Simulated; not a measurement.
# Ag2Y4Ga2S8, a composed functional: a self-consistent calculation at fixed positions

Program: an electronic-structure code (development build), plane waves with its own PAW datasets. The cell is a known structure type with other elements put in, at an estimated volume, with no exact symmetry. It was generated, and needn't be a real material.

## Input

Lengths are in Å, energies in eV and positions fractional. Keys for the starting density, mixing and convergence are left out.

```yaml
crystal:
  lattice:
    - [8.57780064, -0.08939925, -0.24586266]
    - [-0.07621806, 7.27425651, 0.08212795]
    - [-0.19940236, 0.07812808, 6.97357008]
  atoms:
    - { symbol: Ag, position: [0.970311, 0.358108, 0.461658] }
    - { symbol: Ag, position: [0.504552, 0.64236, 0.015168] }
    - { symbol: "Y", position: [0.24267, 0.805574, 0.536246] }
    - { symbol: "Y", position: [0.233867, 0.184683, 0.981107] }
    - { symbol: "Y", position: [0.78255, 0.815994, 0.518003] }
    - { symbol: "Y", position: [0.760182, 0.170687, 0.056235] }
    - { symbol: Ga, position: [0.513915, 0.315057, 0.500544] }
    - { symbol: Ga, position: [0.987138, 0.647238, 0.987764] }
    - { symbol: S, position: [0.251619, 0.169475, 0.411327] }
    - { symbol: S, position: [0.178352, 0.834326, 0.900118] }
    - { symbol: S, position: [0.734107, 0.212922, 0.374171] }
    - { symbol: S, position: [0.772654, 0.825385, 0.912736] }
    - { symbol: S, position: [0.032147, 0.674453, 0.347552] }
    - { symbol: S, position: [0.483696, 0.337161, 0.86135] }
    - { symbol: S, position: [0.502514, 0.655229, 0.371306] }
    - { symbol: S, position: [0.971948, 0.342024, 0.940689] }
kpoints:
  mp_grid: { grid: [2, 3, 3], shift: [0.0, 0.0, 0.0] }
magnetization:
  spin_polarized: false
scf:
  occupations: { method: gaussian, width: 0.0401 }
  lower_state_search: "off"
hamiltonian:
  pseudopotentials: { kind: paw }
  xc: { exchange: b88, correlation: pbe }
basis:
  ecutwfc: 420
```

## Result

- Free energy: -45510.0573 eV per cell, -2844.3786 eV per atom (its zero depends on the PAW datasets)
- Energy extrapolated to zero smearing: -45510.0562 eV per cell
- Valence electrons: 156
- k-points at the start of the run: 10
- Spin: not polarised

Electrons near each atom are the smooth valence density's integral over a sphere (radii in Å: Ag 1.40, Y 1.40, Ga 1.40, S 1.32). The spheres may overlap, only waves up to 11 Å⁻¹ are summed, and the values aren't ionic charges.

| Atom | Electrons |
|---|---|
| Ag 1 | 18.05 |
| Ag 2 | 17.98 |
| Y 3 | 8.97 |
| Y 4 | 8.88 |
| Y 5 | 8.75 |
| Y 6 | 9.21 |
| Ga 7 | 11.99 |
| Ga 8 | 12.34 |
| S 9 | 5.26 |
| S 10 | 5.45 |
| S 11 | 5.66 |
| S 12 | 5.38 |
| S 13 | 5.51 |
| S 14 | 5.38 |
| S 15 | 5.33 |
| S 16 | 5.59 |

Long-wave Fourier components of the smooth valence density, as its integral over the cell times exp(-iG·r), in electrons:

| h k l | d, Å | Re | Im |
|---|---|---|---|
| 1 0 0 | 8.566 | 6.07 | 5.53 |
| 0 1 0 | 7.272 | -21.0 | -1.25 |
| 0 0 1 | 6.964 | 2.29 | -6.78 |
| 1 -1 0 | 5.599 | -2.35 | -0.85 |
| 1 0 -1 | 5.560 | -11.7 | 1.05 |
| 1 1 0 | 5.490 | 4.42 | -5.48 |
| 1 0 1 | 5.259 | -0.23 | -2.26 |
| 0 1 1 | 5.085 | -7.21 | 21.9 |
| 0 1 -1 | 4.976 | 4.37 | 13.4 |
| 1 -1 -1 | 4.483 | 4.82 | -0.89 |
| 1 1 -1 | 4.354 | 8.37 | 0.20 |
| 2 0 0 | 4.283 | 23.8 | 3.94 |
| 1 1 1 | 4.270 | -2.56 | -3.69 |
| 1 -1 1 | 4.253 | 21.1 | 12.4 |

This state isn't known to be the ground state.
